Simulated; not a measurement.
# B8Ir6Sc2, PBE: a self-consistent calculation at fixed positions

Program: an electronic-structure code (development build), plane waves with its own PAW datasets. The cell is strained, with displaced atoms. It was generated, and needn't be a real material.

## Input

Lengths are in Å, energies in eV and positions fractional. Keys for the starting density, mixing and convergence are left out.

```yaml
crystal:
  lattice:
    - [7.499448, -0.085219, -0.009846]
    - [-3.823526, 6.624228, -0.018563]
    - [-0.004474, -0.012321, 3.464521]
  atoms:
    - { symbol: B, position: [0.408888, 0.460518, 0.242702] }
    - { symbol: B, position: [0.95767, 0.419259, 0.756694] }
    - { symbol: B, position: [0.541262, 0.937675, 0.260424] }
    - { symbol: B, position: [0.605774, 0.54356, 0.769763] }
    - { symbol: B, position: [0.051096, 0.605132, 0.246743] }
    - { symbol: B, position: [0.466635, 0.066775, 0.741092] }
    - { symbol: Ir, position: [0.069414, 0.322064, 0.230046] }
    - { symbol: Ir, position: [0.744053, 0.074376, 0.733539] }
    - { symbol: Ir, position: [0.670181, 0.755765, 0.253566] }
    - { symbol: Ir, position: [0.918664, 0.667093, 0.736293] }
    - { symbol: Ir, position: [0.260757, 0.929987, 0.248334] }
    - { symbol: Ir, position: [0.321269, 0.258031, 0.736713] }
    - { symbol: Sc, position: [0.671148, 0.32544, 0.239269] }
    - { symbol: Sc, position: [0.332432, 0.658352, 0.760482] }
    - { symbol: B, position: [0.997178, 0.006156, 0.9963] }
    - { symbol: B, position: [0.989022, 0.998175, 0.485575] }
kpoints:
  mp_grid: { grid: [3, 3, 5], shift: [0.0, 0.0, 0.5] }
magnetization:
  spin_polarized: false
scf:
  occupations: { method: fermi_dirac }
  lower_state_search: "off"
hamiltonian:
  pseudopotentials: { kind: paw }
  xc: pbe
basis:
  ecutwfc: 420
```

## Result

- Free energy: -77139.3437 eV per cell, -4821.2090 eV per atom (its zero depends on the PAW datasets)
- Energy extrapolated to zero smearing: -77139.3082 eV per cell
- Valence electrons: 148
- k-points at the start of the run: 23
- Spin: not polarised

Electrons near each atom are the smooth valence density's integral over a sphere (radii in Å: B 1.15, Ir 1.40, Sc 1.40). The spheres may overlap, only waves up to 11 Å⁻¹ are summed, and the values aren't ionic charges.

| Atom | Electrons |
|---|---|
| B 1 | 3.22 |
| B 2 | 3.23 |
| B 3 | 3.37 |
| B 4 | 3.25 |
| B 5 | 3.20 |
| B 6 | 3.24 |
| Ir 7 | 16.42 |
| Ir 8 | 16.51 |
| Ir 9 | 16.51 |
| Ir 10 | 16.52 |
| Ir 11 | 16.40 |
| Ir 12 | 16.39 |
| Sc 13 | 9.92 |
| Sc 14 | 9.90 |
| B 15 | 3.18 |
| B 16 | 3.21 |

Long-wave Fourier components of the smooth valence density, as its integral over the cell times exp(-iG·r), in electrons:

| h k l | d, Å | Re | Im |
|---|---|---|---|
| 0 1 0 | 6.580 | 3.75 | -1.08 |
| 1 -1 0 | 6.579 | 2.82 | 2.47 |
| 1 0 0 | 6.452 | 2.92 | 1.15 |
| 1 -2 0 | 3.824 | -14.7 | 0.52 |
| 1 1 0 | 3.750 | -16.2 | -0.39 |
| 2 -1 0 | 3.749 | -13.5 | -1.87 |
| 0 0 1 | 3.464 | -0.66 | -0.18 |
| 0 2 0 | 3.290 | -17.9 | -0.41 |
| 2 -2 0 | 3.289 | -17.8 | 2.98 |
| 2 0 0 | 3.226 | -19.0 | 0.99 |
| 0 1 -1 | 3.075 | -4.04 | 1.66 |
| 1 -1 1 | 3.067 | 1.81 | 2.56 |
| 1 -1 -1 | 3.064 | -3.19 | 0.09 |
| 1 0 -1 | 3.060 | 2.56 | -1.92 |

This state isn't known to be the ground state.
